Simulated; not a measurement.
# Ir2B2Ti, PBE: a self-consistent calculation at fixed positions

Program: an electronic-structure code (development build), plane waves with its own PAW datasets. The cell is a known structure type with other elements put in, then strained and with its atoms displaced. It was generated, and needn't be a real material.

## Input

Lengths are in Å, energies in eV and positions fractional. Keys for the starting density, mixing and convergence are left out.

```yaml
crystal:
  lattice:
    - [-0.058807, 3.498992, -0.075055]
    - [3.573163, -0.058807, 0.15106]
    - [1.538227, 1.828879, -5.389398]
  atoms:
    - { symbol: Ir, position: [0.753718, 0.260729, 0.510899] }
    - { symbol: Ir, position: [0.200396, 0.739636, 0.506569] }
    - { symbol: B, position: [0.395576, 0.372924, 0.251639] }
    - { symbol: B, position: [0.568232, 0.603868, 0.751373] }
    - { symbol: Ti, position: [0.968286, 0.024802, 0.027891] }
kpoints:
  mp_grid: { grid: [6, 5, 4], shift: [0.5, 0.5, 0.5] }
magnetization:
  spin_polarized: false
scf:
  occupations: { method: gaussian, width: 0.0101 }
  lower_state_search: "off"
hamiltonian:
  pseudopotentials: { kind: paw }
  xc: pbe
basis:
  ecutwfc: 420
```

## Result

- Free energy: -26680.5404 eV per cell, -5336.1081 eV per atom (its zero depends on the PAW datasets)
- Energy extrapolated to zero smearing: -26680.5403 eV per cell
- Valence electrons: 52
- k-points at the start of the run: 60
- Spin: not polarised

Electrons near each atom are the smooth valence density's integral over a sphere (radii in Å: Ir 1.40, B 1.15, Ti 1.40). The spheres may overlap, only waves up to 11 Å⁻¹ are summed, and the values aren't ionic charges.

| Atom | Electrons |
|---|---|
| Ir 1 | 16.71 |
| Ir 2 | 16.67 |
| B 3 | 2.84 |
| B 4 | 2.94 |
| Ti 5 | 10.48 |

Long-wave Fourier components of the smooth valence density, as its integral over the cell times exp(-iG·r), in electrons:

| h k l | d, Å | Re | Im |
|---|---|---|---|
| 0 0 1 | 5.410 | -18.6 | -0.19 |
| 0 1 0 | 3.469 | 3.95 | -1.46 |
| 1 0 1 | 3.365 | 2.28 | -0.34 |
| 0 1 1 | 3.305 | 7.02 | -2.80 |
| 1 0 0 | 3.288 | 8.50 | 1.75 |
| 0 0 2 | 2.705 | 21.5 | -4.23 |
| 0 1 -1 | 2.645 | 8.87 | 0.28 |
| 1 0 2 | 2.561 | 11.2 | -0.67 |
| 1 -1 0 | 2.534 | -8.47 | -0.15 |
| 1 0 -1 | 2.462 | 4.14 | 1.84 |
| 1 1 1 | 2.458 | -7.63 | -1.83 |
| 0 1 2 | 2.437 | 5.06 | -2.68 |
| 1 -1 1 | 2.375 | 20.3 | 2.39 |
| 1 1 0 | 2.262 | 19.4 | 2.26 |

This state isn't known to be the ground state.
